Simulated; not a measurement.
# FeKS2O8, r2SCAN: a self-consistent calculation at fixed positions

Program: an electronic-structure code (development build), plane waves with its own PAW datasets. The cell matches entry 9000286 of the Crystallography Open Database, at 0.981 times its volume per atom.

## Input

Lengths are in Å, energies in eV and positions fractional. Keys for the starting density, mixing and convergence are left out.

```yaml
crystal:
  lattice:
    - [4.049452, 2.564819, 0.0]
    - [4.049452, -2.564819, 0.0]
    - [0.662669, 0.0, -7.777571]
  atoms:
    - { symbol: Fe, position: [0.0, 0.0, 0.0] }
    - { symbol: K, position: [0.0, 0.0, 0.5] }
    - { symbol: S, position: [0.37, 0.37, 0.798] }
    - { symbol: S, position: [0.63, 0.63, 0.202] }
    - { symbol: O, position: [0.2369, 0.2369, 0.9372] }
    - { symbol: O, position: [0.7631, 0.7631, 0.0628] }
    - { symbol: O, position: [0.3124, 0.3124, 0.63] }
    - { symbol: O, position: [0.6876, 0.6876, 0.37] }
    - { symbol: O, position: [0.7071, 0.2411, 0.819] }
    - { symbol: O, position: [0.7589, 0.2929, 0.181] }
    - { symbol: O, position: [0.2929, 0.7589, 0.181] }
    - { symbol: O, position: [0.2411, 0.7071, 0.819] }
kpoints:
  mp_grid: { grid: [4, 4, 3], shift: [0.5, 0.5, 0.5] }
magnetization:
  spin_polarized: false
scf:
  occupations: { method: gaussian, width: 0.112 }
  lower_state_search: "off"
hamiltonian:
  pseudopotentials: { kind: paw }
  xc: r2scan
basis:
  ecutwfc: 500
```

## Result

- Free energy: -12386.0702 eV per cell, -1032.1725 eV per atom (its zero depends on the PAW datasets)
- Energy extrapolated to zero smearing: -12386.0462 eV per cell
- Valence electrons: 85
- k-points at the start of the run: 16
- Spin: not polarised

Electrons near each atom are the smooth valence density's integral over a sphere (radii in Å: Fe 1.40, K 1.40, S 1.32, O 0.95). The spheres may overlap, only waves up to 11 Å⁻¹ are summed, and the values aren't ionic charges.

| Atom | Electrons |
|---|---|
| Fe 1 | 16.10 |
| K 2 | 7.82 |
| S 3 | 10.45 |
| S 4 | 10.45 |
| O 5 | 6.01 |
| O 6 | 6.01 |
| O 7 | 6.00 |
| O 8 | 6.00 |
| O 9 | 5.98 |
| O 10 | 5.98 |
| O 11 | 5.98 |
| O 12 | 5.98 |

Long-wave Fourier components of the smooth valence density, as its integral over the cell times exp(-iG·r), in electrons:

| h k l | d, Å | Re | Im |
|---|---|---|---|
| 0 0 1 | 7.778 | 22.3 | 0.00 |
| 0 1 0 | 4.329 | 9.38 | 0.00 |
| 1 0 0 | 4.329 | 9.38 | 0.00 |
| 1 1 0 | 4.035 | 20.6 | 0.00 |
| 0 0 2 | 3.889 | 6.87 | 0.00 |
| 0 1 1 | 3.858 | 23.2 | 0.00 |
| 1 0 1 | 3.858 | 23.2 | 0.00 |
| 1 1 1 | 3.713 | -6.02 | 0.00 |
| 0 1 -1 | 3.711 | -7.36 | 0.00 |
| 1 0 -1 | 3.711 | -7.36 | 0.00 |
| 1 1 -1 | 3.463 | 25.0 | 0.00 |
| 0 1 2 | 2.961 | 20.4 | 0.00 |
| 1 0 2 | 2.961 | 20.4 | 0.00 |
| 1 1 2 | 2.927 | 0.28 | 0.00 |

This state isn't known to be the ground state.
